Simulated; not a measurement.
# IrMn3N, BLYP with spin-orbit coupling: a self-consistent calculation at fixed positions

Program: an electronic-structure code (development build), plane waves with its own PAW datasets. The cell is strained, with displaced atoms. It was generated, and needn't be a real material.

## Input

Lengths are in Å, energies in eV and positions fractional. Keys for the starting density, mixing and convergence are left out.

```yaml
crystal:
  lattice:
    - [3.975436, 0.000154, 0.00022]
    - [0.000154, 3.978204, 0.000729]
    - [0.00022, 0.000729, 3.977744]
  atoms:
    - { symbol: Ir, position: [0.993521, 0.005592, 0.95569] }
    - { symbol: Mn, position: [0.008507, 0.483081, 0.510081] }
    - { symbol: Mn, position: [0.490755, 0.022725, 0.510366] }
    - { symbol: Mn, position: [0.488036, 0.488628, 0.983884] }
    - { symbol: "N", position: [0.462799, 0.469783, 0.52227] }
kpoints:
  mp_grid: { grid: [5, 5, 5], shift: [0.0, 0.5, 0.5] }
magnetization:
  noncollinear: true
  spin_orbit: true
scf:
  occupations: { method: fermi_dirac }
hamiltonian:
  pseudopotentials: { kind: paw_fr }
  xc: blyp
basis:
  ecutwfc: 420
```

## Result

- Free energy: -24096.9373 eV per cell, -4819.3875 eV per atom (its zero depends on the PAW datasets)
- Energy extrapolated to zero smearing: -24096.7971 eV per cell
- Valence electrons: 67
- k-points at the start of the run: 63
- Spin: spinor wavefunctions, with every site's spin moment under 0.01 μB

Electrons near each atom are the smooth valence density's integral over a sphere (radii in Å: Ir 1.40, Mn 1.40, N 1.02). The spheres may overlap, only waves up to 11 Å⁻¹ are summed, and the values aren't ionic charges.

| Atom | Electrons |
|---|---|
| Ir 1 | 15.83 |
| Mn 2 | 15.00 |
| Mn 3 | 15.04 |
| Mn 4 | 14.92 |
| N 5 | 5.23 |

Long-wave Fourier components of the smooth valence density, as its integral over the cell times exp(-iG·r), in electrons:

| h k l | d, Å | Re | Im |
|---|---|---|---|
| 0 1 0 | 3.978 | -3.48 | -5.06 |
| 0 0 1 | 3.978 | -3.97 | 6.76 |
| 1 0 0 | 3.975 | -3.39 | -2.67 |
| 0 1 1 | 2.813 | 2.51 | 3.19 |
| 0 1 -1 | 2.812 | 1.70 | 0.97 |
| 1 1 0 | 2.812 | 2.09 | 3.19 |
| 1 0 1 | 2.812 | 2.16 | 2.57 |
| 1 -1 0 | 2.812 | 2.73 | 0.48 |
| 1 0 -1 | 2.812 | 1.87 | 0.40 |
| 1 1 1 | 2.297 | 29.5 | 1.96 |
| 1 -1 -1 | 2.296 | 29.6 | -1.33 |
| 1 -1 1 | 2.296 | 29.3 | 2.89 |
| 1 1 -1 | 2.296 | 30.2 | -2.16 |
| 0 2 0 | 1.989 | 29.3 | 0.87 |

A later search on this cell and these settings reached a state 207 meV per atom lower, so the state above isn't the ground state.
